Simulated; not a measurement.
# Ru4Ge4, a composed functional: a self-consistent calculation at fixed positions

Program: an electronic-structure code (development build), plane waves with its own PAW datasets. The cell is a known structure type with other elements put in, then strained and with its atoms displaced. It was generated, and needn't be a real material.

## Input

Lengths are in Å, energies in eV and positions fractional. Keys for the starting density, mixing and convergence are left out.

```yaml
crystal:
  lattice:
    - [6.17902, 0.065927, 0.03037]
    - [0.058895, 5.646638, -0.047569]
    - [0.016875, -0.029588, 3.543742]
  atoms:
    - { symbol: Ru, position: [0.189614, 0.988446, 0.254751] }
    - { symbol: Ru, position: [0.809898, 0.992006, 0.758113] }
    - { symbol: Ru, position: [0.690242, 0.487824, 0.776726] }
    - { symbol: Ru, position: [0.31561, 0.506124, 0.248612] }
    - { symbol: Ge, position: [0.596242, 0.185763, 0.26133] }
    - { symbol: Ge, position: [0.408739, 0.806335, 0.76701] }
    - { symbol: Ge, position: [0.077099, 0.311309, 0.74874] }
    - { symbol: Ge, position: [0.890855, 0.683758, 0.24171] }
kpoints:
  mp_grid: { grid: [3, 3, 5], shift: [0.5, 0.5, 0.5] }
magnetization:
  spin_polarized: false
scf:
  occupations: { method: gaussian, width: 0.1291 }
  lower_state_search: "off"
hamiltonian:
  pseudopotentials: { kind: paw }
  xc: { exchange: pbe, correlation: none }
basis:
  ecutwfc: 420
```

## Result

- Free energy: -40268.6063 eV per cell, -5033.5758 eV per atom (its zero depends on the PAW datasets)
- Energy extrapolated to zero smearing: -40268.5708 eV per cell
- Valence electrons: 120
- k-points at the start of the run: 23
- Spin: not polarised

Electrons near each atom are the smooth valence density's integral over a sphere (radii in Å: Ru 1.40, Ge 1.40). The spheres may overlap, only waves up to 11 Å⁻¹ are summed, and the values aren't ionic charges.

| Atom | Electrons |
|---|---|
| Ru 1 | 15.29 |
| Ru 2 | 15.41 |
| Ru 3 | 15.48 |
| Ru 4 | 15.30 |
| Ge 5 | 13.36 |
| Ge 6 | 13.41 |
| Ge 7 | 13.26 |
| Ge 8 | 13.38 |

Long-wave Fourier components of the smooth valence density, as the integral over the cell of the density times exp(-iG·r), in electrons:

| h k l | d, Å | Re | Im |
|---|---|---|---|
| 1 0 0 | 6.178 | -0.47 | 2.65 |
| 0 1 0 | 5.645 | -0.50 | 1.25 |
| 1 1 0 | 4.212 | 5.92 | -1.55 |
| 1 -1 0 | 4.124 | 2.25 | 0.26 |
| 0 0 1 | 3.543 | 3.05 | -0.16 |
| 2 0 0 | 3.089 | -13.5 | 1.80 |
| 1 0 1 | 3.087 | -15.5 | 2.93 |
| 1 0 -1 | 3.061 | 14.3 | 0.29 |
| 0 1 -1 | 3.024 | -2.85 | 2.05 |
| 0 1 1 | 2.978 | -0.36 | 1.98 |
| 0 2 0 | 2.822 | 9.73 | 1.85 |
| 2 1 0 | 2.734 | -31.9 | -4.89 |
| 1 1 -1 | 2.719 | -26.8 | -2.17 |
| 1 -1 1 | 2.713 | -27.5 | -1.06 |

This state isn't known to be the ground state.
